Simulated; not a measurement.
# O2Cl2Ti2, r2SCAN0: a self-consistent calculation at fixed positions

Program: an electronic-structure code (development build), plane waves with its own PAW datasets. The cell is strained, with displaced atoms. It was generated, and needn't be a real material.

## Input

Lengths are in Å, energies in eV and positions fractional. Keys for the starting density, mixing and convergence are left out.

```yaml
crystal:
  lattice:
    - [3.810202, 0.074163, -0.020239]
    - [0.065838, 3.38249, -0.159511]
    - [-0.043006, -0.381811, 7.866394]
  atoms:
    - { symbol: O, position: [0.789528, 0.740652, 0.947434], spin: 0.0 }
    - { symbol: O, position: [0.234652, 0.251391, 0.054168], spin: 0.0 }
    - { symbol: Cl, position: [0.247146, 0.22439, 0.659422], spin: 0.0 }
    - { symbol: Cl, position: [0.752928, 0.736107, 0.32863], spin: 0.0 }
    - { symbol: Ti, position: [0.262436, 0.769002, 0.878678], spin: 1.0 }
    - { symbol: Ti, position: [0.726838, 0.25485, 0.116035], spin: 1.0 }
kpoints:
  mp_grid: { grid: [5, 5, 3], shift: [0, 0, 0] }
magnetization:
  spin_polarized: true
scf:
  occupations: { method: fermi_dirac }
hamiltonian:
  pseudopotentials: { kind: paw }
  xc: r2scan0
basis:
  ecutwfc: 500
```

## Result

- Free energy: -8320.1051 eV per cell, -1386.6842 eV per atom (its zero depends on the PAW datasets)
- Energy extrapolated to zero smearing: -8320.1051 eV per cell
- Valence electrons: 50
- k-points at the start of the run: 38
- Spin: collinear
- Total spin moment of the cell: about 2.0 μB

Electrons near each atom are the smooth valence density's integral over a sphere (radii in Å: O 0.95, Cl 1.28, Ti 1.40). The spheres may overlap, only waves up to 11 Å⁻¹ are summed, and the values aren't ionic charges. The spin moments are the program's own, from other spheres that don't overlap.

| Atom | Electrons | Spin moment, μB |
|---|---|---|
| O 1 | 5.85 | 0.00 |
| O 2 | 5.85 | 0.00 |
| Cl 3 | 6.30 | 0.01 |
| Cl 4 | 6.35 | 0.01 |
| Ti 5 | 11.26 | 0.68 |
| Ti 6 | 11.36 | 0.69 |

Long-wave Fourier components of the smooth valence density, as its integral over the cell times exp(-iG·r), in electrons:

| h k l | d, Å | Re | Im |
|---|---|---|---|
| 0 0 1 | 7.840 | 20.4 | -0.04 |
| 0 0 2 | 3.920 | 4.83 | -0.40 |
| 1 0 0 | 3.808 | 0.05 | -0.19 |
| 1 0 -1 | 3.436 | -14.5 | -0.29 |
| 1 0 1 | 3.414 | 14.8 | 0.89 |
| 0 1 0 | 3.369 | 0.62 | -0.04 |
| 0 1 -1 | 3.208 | 6.63 | -1.52 |
| 0 1 1 | 2.994 | -6.50 | 1.45 |
| 1 0 -2 | 2.742 | -1.90 | -0.84 |
| 1 0 2 | 2.720 | 3.79 | 0.85 |
| 0 1 -2 | 2.684 | 23.1 | -0.99 |
| 0 0 3 | 2.613 | 2.14 | 0.18 |
| 1 1 0 | 2.572 | -0.90 | -0.79 |
| 1 1 -1 | 2.503 | 2.94 | 0.08 |

This state isn't known to be the ground state. A hybrid can settle in a wrong state on a partly filled d or f shell, so these values are doubtful.
